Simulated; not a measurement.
# Sm2Te6, a composed functional: a self-consistent calculation at fixed positions

Program: an electronic-structure code (development build), plane waves with its own PAW datasets. The cell is disordered. It was generated, and needn't be a real material.

## Input

Lengths are in Å, energies in eV and positions fractional. Keys for the starting density, mixing and convergence are left out.

```yaml
crystal:
  lattice:
    - [6.738016, 0.508926, 0.886823]
    - [0.235378, 5.87031, 1.131723]
    - [1.482308, -1.32801, 6.394306]
  atoms:
    - { symbol: Sm, position: [0.250585, 0.306792, 0.467035] }
    - { symbol: Sm, position: [0.605099, 0.328437, 0.90073] }
    - { symbol: Te, position: [0.487033, 0.797133, 0.225467] }
    - { symbol: Te, position: [0.797787, 0.57351, 0.422563] }
    - { symbol: Te, position: [0.023699, 0.842612, 0.630324] }
    - { symbol: Te, position: [0.072571, 0.537195, 0.968177] }
    - { symbol: Te, position: [0.109248, 0.035787, 0.000595] }
    - { symbol: Te, position: [0.749863, 0.084416, 0.407749] }
kpoints:
  mp_grid: { grid: [3, 3, 3], shift: [0.5, 0.5, 0.0] }
magnetization:
  spin_polarized: false
scf:
  occupations: { method: fermi_dirac }
  lower_state_search: "off"
hamiltonian:
  pseudopotentials: { kind: paw }
  xc:
    exchange: { pbe: { weight: 1.0, kappa: 0.742, mu: 0.1593 } }
    correlation: pbesol
basis:
  ecutwfc: 420
```

## Result

- Free energy: -57973.0110 eV per cell, -7246.6264 eV per atom (its zero depends on the PAW datasets)
- Energy extrapolated to zero smearing: -57972.1186 eV per cell
- Valence electrons: 128
- k-points at the start of the run: 14
- Spin: not polarised

Electrons near each atom are the smooth valence density's integral over a sphere (radii in Å: Sm 1.40, Te 1.40). The spheres may overlap, only waves up to 11 Å⁻¹ are summed, and the values aren't ionic charges.

| Atom | Electrons |
|---|---|
| Sm 1 | 13.64 |
| Sm 2 | 13.59 |
| Te 3 | 14.08 |
| Te 4 | 14.12 |
| Te 5 | 14.12 |
| Te 6 | 14.10 |
| Te 7 | 14.06 |
| Te 8 | 14.12 |

Long-wave Fourier components of the smooth valence density, as its integral over the cell times exp(-iG·r), in electrons:

| h k l | d, Å | Re | Im |
|---|---|---|---|
| 1 0 0 | 6.368 | 16.5 | 3.81 |
| 0 0 1 | 6.317 | -6.00 | -9.88 |
| 0 1 0 | 5.918 | 0.28 | -0.04 |
| 1 0 1 | 5.487 | 6.90 | 0.89 |
| 1 1 0 | 4.692 | 1.07 | 5.83 |
| 0 1 -1 | 4.439 | -9.83 | 1.69 |
| 0 1 1 | 4.208 | 2.91 | -6.20 |
| 1 1 1 | 4.194 | -6.49 | 4.10 |
| 1 -1 0 | 4.049 | 4.02 | -10.7 |
| 1 0 -1 | 3.885 | -6.89 | -29.3 |
| 1 -1 1 | 3.873 | 11.9 | 0.37 |
| 1 1 -1 | 3.447 | 28.9 | -22.8 |
| 2 0 1 | 3.321 | 43.6 | -16.9 |
| 1 0 2 | 3.299 | 5.56 | -15.0 |

This state isn't known to be the ground state.
